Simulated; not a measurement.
# Ca3Pt5, PBE: a self-consistent calculation at fixed positions

Program: an electronic-structure code (development build), plane waves with its own PAW datasets. The cell is a known structure type with other elements put in, then strained and with its atoms displaced. It was generated, and needn't be a real material.

## Input

Lengths are in Å, energies in eV and positions fractional. Keys for the starting density, mixing and convergence are left out.

```yaml
crystal:
  lattice:
    - [3.496467, -0.01091, -0.006107]
    - [-0.01091, 3.677106, -0.1011]
    - [-0.021403, -0.354332, 12.731207]
  atoms:
    - { symbol: Ca, position: [0.524155, 0.515105, 0.138728] }
    - { symbol: Ca, position: [0.475644, 0.45284, 0.869279] }
    - { symbol: Pt, position: [0.977266, 0.972487, 0.245434] }
    - { symbol: Pt, position: [0.012071, 0.966451, 0.74167] }
    - { symbol: Pt, position: [0.957356, 0.012885, 0.00328] }
    - { symbol: Pt, position: [0.45874, 0.514888, 0.361095] }
    - { symbol: Pt, position: [0.488649, 0.456567, 0.629429] }
    - { symbol: Ca, position: [0.001683, 0.9623, 0.489357] }
kpoints:
  mp_grid: { grid: [5, 5, 2], shift: [0.5, 0.5, 0.0] }
magnetization:
  spin_polarized: false
scf:
  occupations: { method: fermi_dirac, width: 0.0606 }
  lower_state_search: "off"
hamiltonian:
  pseudopotentials: { kind: paw }
  xc: pbe
basis:
  ecutwfc: 420
```

## Result

- Free energy: -68068.9948 eV per cell, -8508.6243 eV per atom (its zero depends on the PAW datasets)
- Energy extrapolated to zero smearing: -68068.9562 eV per cell
- Valence electrons: 120
- k-points at the start of the run: 26
- Spin: not polarised

Electrons near each atom are the smooth valence density's integral over a sphere (radii in Å: Ca 1.40, Pt 1.40). The spheres may overlap, only waves up to 11 Å⁻¹ are summed, and the values aren't ionic charges.

| Atom | Electrons |
|---|---|
| Ca 1 | 8.74 |
| Ca 2 | 8.59 |
| Pt 3 | 16.91 |
| Pt 4 | 16.81 |
| Pt 5 | 16.88 |
| Pt 6 | 16.86 |
| Pt 7 | 16.79 |
| Ca 8 | 8.58 |

Long-wave Fourier components of the smooth valence density, as its integral over the cell times exp(-iG·r), in electrons:

| h k l | d, Å | Re | Im |
|---|---|---|---|
| 0 0 1 | 12.717 | -3.04 | -2.03 |
| 0 0 2 | 6.358 | -13.2 | -2.24 |
| 0 0 3 | 4.239 | 18.6 | 0.73 |
| 0 1 0 | 3.673 | 6.40 | 1.85 |
| 0 1 -1 | 3.582 | 9.17 | -2.38 |
| 1 0 0 | 3.496 | 6.00 | -0.02 |
| 0 1 1 | 3.478 | 18.6 | -1.48 |
| 1 0 -1 | 3.374 | 10.5 | 6.09 |
| 1 0 1 | 3.368 | 15.2 | 5.76 |
| 0 1 -2 | 3.259 | 0.47 | -2.41 |
| 0 0 4 | 3.179 | 6.14 | 2.83 |
| 0 1 2 | 3.107 | -2.95 | -5.38 |
| 1 0 -2 | 3.068 | -5.63 | 3.64 |
| 1 0 2 | 3.059 | 2.15 | 1.57 |

This state isn't known to be the ground state.
